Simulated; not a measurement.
# O6I2Ir2, a composed functional: a self-consistent calculation at fixed positions

Program: an electronic-structure code (development build), plane waves with its own PAW datasets. The cell is a known structure type with other elements put in, at an estimated volume. It was generated, and needn't be a real material.

## Input

Lengths are in Å, energies in eV and positions fractional. Keys for the starting density, mixing and convergence are left out.

```yaml
crystal:
  lattice:
    - [2.71484755, -5.23411473, 0.0]
    - [0.0, 3.32112547, -4.87200466]
    - [3.68816051, 5.23411473, 0.0]
  atoms:
    - { symbol: O, position: [0.49, 0.72, 0.64] }
    - { symbol: O, position: [0.28, 0.13, 0.64] }
    - { symbol: O, position: [0.87, 0.51, 0.64] }
    - { symbol: O, position: [0.51, 0.28, 0.36] }
    - { symbol: O, position: [0.72, 0.87, 0.36] }
    - { symbol: O, position: [0.13, 0.49, 0.36] }
    - { symbol: I, position: [0.151, 0.849, 0.453] }
    - { symbol: I, position: [0.849, 0.151, 0.547] }
    - { symbol: Ir, position: [0.35, 0.65, 0.05] }
    - { symbol: Ir, position: [0.65, 0.35, 0.95] }
kpoints:
  mp_grid: { grid: [4, 4, 4], shift: [0.0, 0.0, 0.5] }
magnetization:
  spin_polarized: false
scf:
  occupations: { method: cold, width: 0.2375 }
  lower_state_search: "off"
hamiltonian:
  pseudopotentials: { kind: paw }
  xc: { exchange: r2scan, correlation: pbesol }
basis:
  ecutwfc: 500
```

## Result

- Free energy: -42389.8796 eV per cell, -4238.9880 eV per atom (its zero depends on the PAW datasets)
- Energy extrapolated to zero smearing: -42389.8504 eV per cell
- Valence electrons: 104
- k-points at the start of the run: 12
- Spin: not polarised

Electrons near each atom are the smooth valence density's integral over a sphere (radii in Å: O 0.95, I 1.40, Ir 1.40). The spheres may overlap, only waves up to 11 Å⁻¹ are summed, and the values aren't ionic charges.

| Atom | Electrons |
|---|---|
| O 1 | 5.52 |
| O 2 | 5.52 |
| O 3 | 5.52 |
| O 4 | 5.52 |
| O 5 | 5.52 |
| O 6 | 5.52 |
| I 7 | 14.91 |
| I 8 | 14.91 |
| Ir 9 | 15.28 |
| Ir 10 | 15.28 |

Long-wave Fourier components of the smooth valence density, as its integral over the cell times exp(-iG·r), in electrons:

| h k l | d, Å | Re | Im |
|---|---|---|---|
| 0 0 1 | 5.423 | -20.5 | 0.00 |
| 0 1 0 | 4.872 | -5.97 | 0.00 |
| 1 0 0 | 4.872 | -5.97 | 0.00 |
| 1 -1 -1 | 4.872 | -5.97 | 0.00 |
| 0 1 1 | 4.325 | -15.1 | 0.00 |
| 1 -1 0 | 4.325 | -15.1 | 0.00 |
| 1 0 -1 | 4.325 | -15.1 | 0.00 |
| 1 0 1 | 3.181 | -28.1 | 0.00 |
| 0 1 -1 | 3.181 | -28.1 | 0.00 |
| 1 -1 -2 | 3.181 | -28.1 | 0.00 |
| 1 1 0 | 2.948 | 27.4 | 0.00 |
| 1 -2 -1 | 2.948 | 27.4 | 0.00 |
| 2 -1 -1 | 2.948 | 27.4 | 0.00 |
| 0 1 2 | 2.744 | 3.70 | 0.00 |

This state isn't known to be the ground state.
